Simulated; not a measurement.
# Pa, PBE: a self-consistent calculation at fixed positions

Program: an electronic-structure code (development build), plane waves with its own PAW datasets. The cell matches entry 1537782 of the Crystallography Open Database, at 1.013 times its volume per atom.

## Input

Lengths are in Å, energies in eV and positions fractional. Keys for the starting density, mixing and convergence are left out.

```yaml
crystal:
  lattice:
    - [-1.978545, 1.978545, 1.629036]
    - [1.978545, -1.978545, 1.629036]
    - [1.978545, 1.978545, -1.629036]
  atoms:
    - { symbol: Pa, position: [0.0, 0.0, 0.0] }
kpoints:
  mp_grid: { grid: [7, 7, 6], shift: [0.0, 0.0, 0.0] }
magnetization:
  spin_polarized: false
scf:
  occupations: { method: cold, width: 0.0143 }
  lower_state_search: "off"
hamiltonian:
  pseudopotentials: { kind: paw }
  xc: pbe
basis:
  ecutwfc: 420
```

## Result

- Free energy: -13647.8229 eV per cell, -13647.8229 eV per atom (its zero depends on the PAW datasets)
- Energy extrapolated to zero smearing: -13647.8228 eV per cell
- Valence electrons: 13
- k-points at the start of the run: 88
- Spin: not polarised

Electrons near each atom are the smooth valence density's integral over a sphere (radii in Å: Pa 1.40). The spheres may overlap, only waves up to 11 Å⁻¹ are summed, and the values aren't ionic charges.

| Atom | Electrons |
|---|---|
| Pa 1 | 9.98 |

Long-wave Fourier components of the smooth valence density, as its integral over the cell times exp(-iG·r), in electrons:

| h k l | d, Å | Re | Im |
|---|---|---|---|
| 0 0 1 | 2.798 | 4.04 | 0.00 |
| 1 -1 0 | 2.798 | 4.07 | 0.00 |
| 0 1 0 | 2.515 | 3.15 | 0.00 |
| 0 1 -1 | 2.515 | 3.15 | 0.00 |
| 1 0 0 | 2.515 | 3.15 | 0.00 |
| 1 0 -1 | 2.515 | 3.15 | 0.00 |
| 1 -1 -1 | 1.978 | 1.51 | 0.00 |
| 1 -1 1 | 1.978 | 1.51 | 0.00 |
| 1 1 -1 | 1.629 | 0.59 | 0.00 |
| 0 1 1 | 1.555 | 0.38 | 0.00 |
| 1 -2 0 | 1.555 | 0.38 | 0.00 |
| 1 -2 1 | 1.555 | 0.37 | 0.00 |
| 2 -1 -1 | 1.555 | 0.37 | 0.00 |
| 0 1 -2 | 1.555 | 0.38 | 0.00 |

This state isn't known to be the ground state.
